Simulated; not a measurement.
# In3La, PBEsol with spin-orbit coupling: a self-consistent calculation at fixed positions

Program: an electronic-structure code (development build), plane waves with its own PAW datasets. The cell is a known structure type with other elements put in, at an estimated volume. It was generated, and needn't be a real material.

## Input

Lengths are in Å, energies in eV and positions fractional. Keys for the starting density, mixing and convergence are left out.

```yaml
crystal:
  lattice:
    - [4.78851, 0.0, 0.0]
    - [0.0, 4.78851, 0.0]
    - [0.0, 0.0, 4.78851]
  atoms:
    - { symbol: In, position: [0.0, 0.5, 0.5] }
    - { symbol: In, position: [0.5, 0.0, 0.5] }
    - { symbol: In, position: [0.5, 0.5, 0.0] }
    - { symbol: La, position: [0.0, 0.0, 0.0] }
kpoints:
  mp_grid: { grid: [4, 4, 4], shift: [0.0, 0.0, 0.0] }
magnetization:
  noncollinear: true
  spin_orbit: true
scf:
  occupations: { method: methfessel_paxton, width: 0.0503 }
hamiltonian:
  pseudopotentials: { kind: paw_fr }
  xc: pbesol
basis:
  ecutwfc: 420
```

## Result

- Free energy: -22750.4327 eV per cell, -5687.6082 eV per atom (its zero depends on the PAW datasets)
- Energy extrapolated to zero smearing: -22750.4321 eV per cell
- Valence electrons: 50
- k-points at the start of the run: 10
- Spin: spinor wavefunctions, with every site's spin moment under 0.01 μB

Electrons near each atom are the smooth valence density's integral over a sphere (radii in Å: In 1.40, La 1.40). The spheres may overlap, only waves up to 11 Å⁻¹ are summed, and the values aren't ionic charges.

| Atom | Electrons |
|---|---|
| In 1 | 11.43 |
| In 2 | 11.43 |
| In 3 | 11.43 |
| La 4 | 8.23 |

Long-wave Fourier components of the smooth valence density, as its integral over the cell times exp(-iG·r), in electrons:

| h k l | d, Å | Re | Im |
|---|---|---|---|
| 0 0 1 | 4.788 | -3.13 | 0.00 |
| 0 1 0 | 4.788 | -3.13 | 0.00 |
| 1 0 0 | 4.788 | -3.13 | 0.00 |
| 0 1 1 | 3.386 | -3.60 | 0.00 |
| 0 1 -1 | 3.386 | -3.60 | 0.00 |
| 1 0 1 | 3.386 | -3.60 | 0.00 |
| 1 0 -1 | 3.386 | -3.60 | 0.00 |
| 1 1 0 | 3.386 | -3.60 | 0.00 |
| 1 -1 0 | 3.386 | -3.60 | 0.00 |
| 1 1 1 | 2.765 | 24.3 | 0.00 |
| 1 1 -1 | 2.765 | 24.3 | 0.00 |
| 1 -1 1 | 2.765 | 24.3 | 0.00 |
| 1 -1 -1 | 2.765 | 24.3 | 0.00 |
| 0 0 2 | 2.394 | 20.4 | 0.00 |

This state isn't known to be the ground state.
